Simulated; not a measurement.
# MoTiSb, RPBE: a self-consistent calculation at fixed positions

Program: an electronic-structure code (development build), plane waves with its own PAW datasets. The cell is disordered. It was generated, and needn't be a real material.

## Input

Lengths are in Å, energies in eV and positions fractional. Keys for the starting density, mixing and convergence are left out.

```yaml
crystal:
  lattice:
    - [3.650424, -0.294553, -0.39053]
    - [-0.187553, 3.798165, 0.385945]
    - [0.677643, 0.344386, 4.280866]
  atoms:
    - { symbol: Mo, position: [0.317346, 0.60634, 0.721867] }
    - { symbol: Ti, position: [0.776816, 0.23155, 0.462957] }
    - { symbol: Sb, position: [0.843452, 0.850544, 0.040841] }
kpoints:
  mp_grid: { grid: [5, 5, 4], shift: [0.5, 0.0, 0.5] }
magnetization:
  spin_polarized: false
scf:
  occupations: { method: gaussian, width: 0.0107 }
  lower_state_search: "off"
hamiltonian:
  pseudopotentials: { kind: paw }
  xc: rpbe
basis:
  ecutwfc: 420
```

## Result

- Free energy: -13958.1034 eV per cell, -4652.7011 eV per atom (its zero depends on the PAW datasets)
- Energy extrapolated to zero smearing: -13958.1034 eV per cell
- Valence electrons: 41
- k-points at the start of the run: 50
- Spin: not polarised

Electrons near each atom are the smooth valence density's integral over a sphere (radii in Å: Mo 1.40, Ti 1.40, Sb 1.40). The spheres may overlap, only waves up to 11 Å⁻¹ are summed, and the values aren't ionic charges.

| Atom | Electrons |
|---|---|
| Mo 1 | 12.71 |
| Ti 2 | 11.08 |
| Sb 3 | 13.48 |

Long-wave Fourier components of the smooth valence density, as its integral over the cell times exp(-iG·r), in electrons:

| h k l | d, Å | Re | Im |
|---|---|---|---|
| 0 0 1 | 4.274 | 0.15 | 5.15 |
| 0 1 0 | 3.725 | -0.17 | 5.78 |
| 1 0 0 | 3.639 | 3.27 | 8.37 |
| 0 1 1 | 3.095 | 0.70 | 5.77 |
| 1 0 1 | 2.870 | 14.0 | -3.19 |
| 1 -1 0 | 2.821 | -0.03 | 9.38 |
| 1 0 -1 | 2.681 | -5.55 | 5.35 |
| 0 1 -1 | 2.588 | 8.43 | 18.0 |
| 1 -1 -1 | 2.448 | 18.2 | -0.36 |
| 1 1 0 | 2.429 | 8.70 | 9.25 |
| 1 1 1 | 2.276 | -9.32 | 10.0 |
| 1 -1 1 | 2.271 | 7.30 | -3.96 |
| 0 0 2 | 2.137 | 5.58 | -2.51 |
| 0 1 2 | 2.015 | 12.1 | -3.02 |

This state isn't known to be the ground state.
